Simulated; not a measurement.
# IrC2N2S2, PBE with spin-orbit coupling: a self-consistent calculation at fixed positions

Program: an electronic-structure code (development build), plane waves with its own PAW datasets. The cell is a known structure type with other elements put in, at an estimated volume. It was generated, and needn't be a real material.

## Input

Lengths are in Å, energies in eV and positions fractional. Keys for the starting density, mixing and convergence are left out.

```yaml
crystal:
  lattice:
    - [0.0, 3.832753, 0.0]
    - [5.451145, -1.916376, 0.0]
    - [1.734022, 0.0, -6.102695]
  atoms:
    - { symbol: Ir, position: [0.0, 0.0, 0.0], spin: 1, spin_axis: [0.27332, 0.0, -0.96192] }
    - { symbol: C, position: [0.76443, 0.52886, 0.78138] }
    - { symbol: C, position: [0.23557, 0.47114, 0.21862] }
    - { symbol: "N", position: [0.86195, 0.7239, 0.82706] }
    - { symbol: "N", position: [0.13805, 0.2761, 0.17294] }
    - { symbol: S, position: [0.61852, 0.23704, 0.73194] }
    - { symbol: S, position: [0.38148, 0.76296, 0.26806] }
kpoints:
  mp_grid: { grid: [5, 4, 3], shift: [0.5, 0.0, 0.0] }
magnetization:
  noncollinear: true
  spin_orbit: true
scf:
  occupations: { method: fermi_dirac, width: 0.1104 }
hamiltonian:
  pseudopotentials: { kind: paw_fr }
  xc: pbe
basis:
  ecutwfc: 420
```

## Result

- Free energy: -15038.3899 eV per cell, -2148.3414 eV per atom (its zero depends on the PAW datasets)
- Energy extrapolated to zero smearing: -15038.3263 eV per cell
- Valence electrons: 47
- k-points at the start of the run: 31
- Spin: spinor wavefunctions
- Total spin moment of the cell: about (-0.1, -0.3, -0.2) μB

Electrons near each atom are the smooth valence density's integral over a sphere (radii in Å: Ir 1.40, C 1.06, N 1.02, S 1.32). The spheres may overlap, only waves up to 11 Å⁻¹ are summed, and the values aren't ionic charges. The spin moments are the program's own, under a smooth weight round each atom that overlaps its neighbours', so an atom can show some of a neighbour's spin and they needn't add up to the total.

| Atom | Electrons | Spin moment (x, y, z), μB |
|---|---|---|
| Ir 1 | 15.78 | -0.06, -0.14, -0.09 |
| C 2 | 4.75 | -0.01, -0.01, -0.01 |
| C 3 | 4.75 | -0.01, -0.01, -0.01 |
| N 4 | 5.33 | -0.01, -0.02, -0.01 |
| N 5 | 5.33 | -0.01, -0.02, -0.01 |
| S 6 | 5.51 | -0.01, -0.03, -0.02 |
| S 7 | 5.51 | -0.01, -0.03, -0.02 |

Long-wave Fourier components of the smooth valence density, as its integral over the cell times exp(-iG·r), in electrons:

| h k l | d, Å | Re | Im |
|---|---|---|---|
| 0 0 1 | 6.103 | 19.2 | 0.00 |
| 0 1 0 | 5.244 | 6.94 | 0.00 |
| 0 1 1 | 4.655 | 11.3 | 0.00 |
| 1 0 0 | 3.600 | 12.1 | 0.00 |
| 1 -1 0 | 3.600 | 12.1 | 0.00 |
| 0 1 -1 | 3.529 | 10.7 | 0.00 |
| 1 0 1 | 3.236 | -0.02 | 0.00 |
| 1 -1 -1 | 3.236 | -0.02 | 0.00 |
| 0 0 2 | 3.051 | -2.90 | 0.00 |
| 0 1 2 | 3.021 | 7.41 | 0.00 |
| 1 0 -1 | 2.981 | 24.3 | 0.00 |
| 1 -1 1 | 2.981 | 24.3 | 0.00 |
| 0 2 1 | 2.690 | 11.3 | 0.00 |
| 0 2 0 | 2.622 | 2.41 | 0.00 |

This state isn't known to be the ground state.
